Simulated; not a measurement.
# Mn2WSnSm3Al3, r2SCAN: a self-consistent calculation at fixed positions

Program: an electronic-structure code (development build), plane waves with its own PAW datasets. The cell is a stack of two films. It was generated, and needn't be a real material.

## Input

Lengths are in Å, energies in eV and positions fractional. Keys for the starting density, mixing and convergence are left out.

```yaml
crystal:
  lattice:
    - [4.248023, -0.002132, 0.021732]
    - [-0.002132, 4.314782, -0.009034]
    - [0.073589, -0.030589, 14.216028]
  atoms:
    - { symbol: Mn, position: [0.718205, 0.980371, 0.084549] }
    - { symbol: Mn, position: [0.283031, 0.460886, 0.078453] }
    - { symbol: W, position: [0.7894, 0.48319, 0.195679] }
    - { symbol: Sn, position: [0.23795, 0.034518, 0.201144] }
    - { symbol: Sm, position: [0.024807, 0.255552, 0.449877] }
    - { symbol: Sm, position: [0.99688, 0.370531, 0.67922] }
    - { symbol: Sm, position: [0.889439, 0.264422, 0.909789] }
    - { symbol: Al, position: [0.476304, 0.807551, 0.322818] }
    - { symbol: Al, position: [0.465944, 0.824192, 0.571877] }
    - { symbol: Al, position: [0.499422, 0.779638, 0.795134] }
kpoints:
  mp_grid: { grid: [4, 4, 2], shift: [0.0, 0.5, 0.5] }
magnetization:
  spin_polarized: false
scf:
  occupations: { method: fermi_dirac }
  lower_state_search: standard
hamiltonian:
  pseudopotentials: { kind: paw }
  xc: r2scan
basis:
  ecutwfc: 500
```

## Result

- Free energy: -50617.3645 eV per cell, -5061.7365 eV per atom (its zero depends on the PAW datasets)
- Energy extrapolated to zero smearing: -50617.0194 eV per cell
- Valence electrons: 115
- k-points at the start of the run: 16
- Spin: not polarised

Electrons near each atom are the smooth valence density's integral over a sphere (radii in Å: Mn 1.40, W 1.40, Sn 1.40, Sm 1.40, Al 1.40). The spheres may overlap, only waves up to 11 Å⁻¹ are summed, and the values aren't ionic charges.

| Atom | Electrons |
|---|---|
| Mn 1 | 14.41 |
| Mn 2 | 14.35 |
| W 3 | 12.28 |
| Sn 4 | 12.66 |
| Sm 5 | 13.62 |
| Sm 6 | 13.67 |
| Sm 7 | 13.66 |
| Al 8 | 2.25 |
| Al 9 | 1.80 |
| Al 10 | 1.81 |

Long-wave Fourier components of the smooth valence density, as its integral over the cell times exp(-iG·r), in electrons:

| h k l | d, Å | Re | Im |
|---|---|---|---|
| 0 0 1 | 14.215 | 23.1 | -21.3 |
| 0 0 2 | 7.108 | 1.23 | -27.6 |
| 0 0 3 | 4.739 | -13.8 | -13.2 |
| 0 1 0 | 4.315 | -7.35 | -31.9 |
| 1 0 0 | 4.248 | 25.3 | 4.53 |
| 0 1 -1 | 4.134 | -3.47 | 9.28 |
| 0 1 1 | 4.124 | 7.33 | -7.08 |
| 1 0 1 | 4.082 | -14.9 | 17.7 |
| 1 0 -1 | 4.059 | -4.92 | -2.18 |
| 0 1 -2 | 3.695 | -3.56 | -11.4 |
| 0 1 2 | 3.681 | 8.43 | -3.20 |
| 1 0 2 | 3.663 | -3.27 | 8.37 |
| 1 0 -2 | 3.630 | 5.57 | -5.13 |
| 0 0 4 | 3.554 | -11.1 | 21.3 |

This state isn't known to be the ground state.
